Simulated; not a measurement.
# La4Ni4Br4, r2SCAN: a self-consistent calculation at fixed positions

Program: an electronic-structure code (development build), plane waves with its own PAW datasets. The cell is a known structure type with other elements put in, at an estimated volume. It was generated, and needn't be a real material.

## Input

Lengths are in Å, energies in eV and positions fractional. Keys for the starting density, mixing and convergence are left out.

```yaml
crystal:
  lattice:
    - [7.411472, 0.0, 0.0]
    - [0.0, 4.196379, 0.0]
    - [0.0, 0.0, 8.67444]
  atoms:
    - { symbol: La, position: [0.72653, 0.75, 0.37198] }
    - { symbol: La, position: [0.77347, 0.25, 0.87198] }
    - { symbol: La, position: [0.22653, 0.75, 0.12802] }
    - { symbol: La, position: [0.27347, 0.25, 0.62802] }
    - { symbol: Ni, position: [0.02693, 0.25, 0.33271] }
    - { symbol: Ni, position: [0.47307, 0.75, 0.83271] }
    - { symbol: Ni, position: [0.52693, 0.25, 0.16729] }
    - { symbol: Ni, position: [0.97307, 0.75, 0.66729] }
    - { symbol: Br, position: [0.6442, 0.25, 0.5642] }
    - { symbol: Br, position: [0.8558, 0.75, 0.0642] }
    - { symbol: Br, position: [0.1442, 0.25, 0.9358] }
    - { symbol: Br, position: [0.3558, 0.75, 0.4358] }
kpoints:
  mp_grid: { grid: [3, 4, 2], shift: [0.0, 0.5, 0.5] }
magnetization:
  spin_polarized: false
scf:
  occupations: { method: fermi_dirac }
  lower_state_search: "off"
hamiltonian:
  pseudopotentials: { kind: paw }
  xc: r2scan
basis:
  ecutwfc: 500
```

## Result

- Free energy: -59615.1889 eV per cell, -4967.9324 eV per atom (its zero depends on the PAW datasets)
- Energy extrapolated to zero smearing: -59615.1583 eV per cell
- Valence electrons: 144
- k-points at the start of the run: 4
- Spin: not polarised

Electrons near each atom are the smooth valence density's integral over a sphere (radii in Å: La 1.40, Ni 1.38, Br 1.40). The spheres may overlap, only waves up to 11 Å⁻¹ are summed, and the values aren't ionic charges.

| Atom | Electrons |
|---|---|
| La 1 | 8.40 |
| La 2 | 8.40 |
| La 3 | 8.40 |
| La 4 | 8.40 |
| Ni 5 | 17.36 |
| Ni 6 | 17.36 |
| Ni 7 | 17.36 |
| Ni 8 | 17.36 |
| Br 9 | 6.39 |
| Br 10 | 6.39 |
| Br 11 | 6.39 |
| Br 12 | 6.39 |

Long-wave Fourier components of the smooth valence density, as its integral over the cell times exp(-iG·r), in electrons:

| h k l | d, Å | Re | Im |
|---|---|---|---|
| 1 0 1 | 5.635 | -17.0 | 0.00 |
| 1 0 -1 | 5.635 | -17.0 | 0.00 |
| 0 0 2 | 4.337 | -20.2 | 0.00 |
| 0 1 1 | 3.778 | -30.0 | 0.00 |
| 0 1 -1 | 3.778 | 30.0 | 0.00 |
| 1 0 2 | 3.743 | -4.21 | 0.00 |
| 1 0 -2 | 3.743 | 4.21 | 0.00 |
| 2 0 0 | 3.706 | 31.9 | 0.00 |
| 2 0 1 | 3.408 | -15.5 | 0.00 |
| 2 0 -1 | 3.408 | 15.5 | 0.00 |
| 1 1 1 | 3.366 | 7.94 | 0.00 |
| 1 1 -1 | 3.366 | 7.94 | 0.00 |
| 1 -1 1 | 3.366 | -7.94 | 0.00 |
| 1 -1 -1 | 3.366 | -7.94 | 0.00 |

This state isn't known to be the ground state.
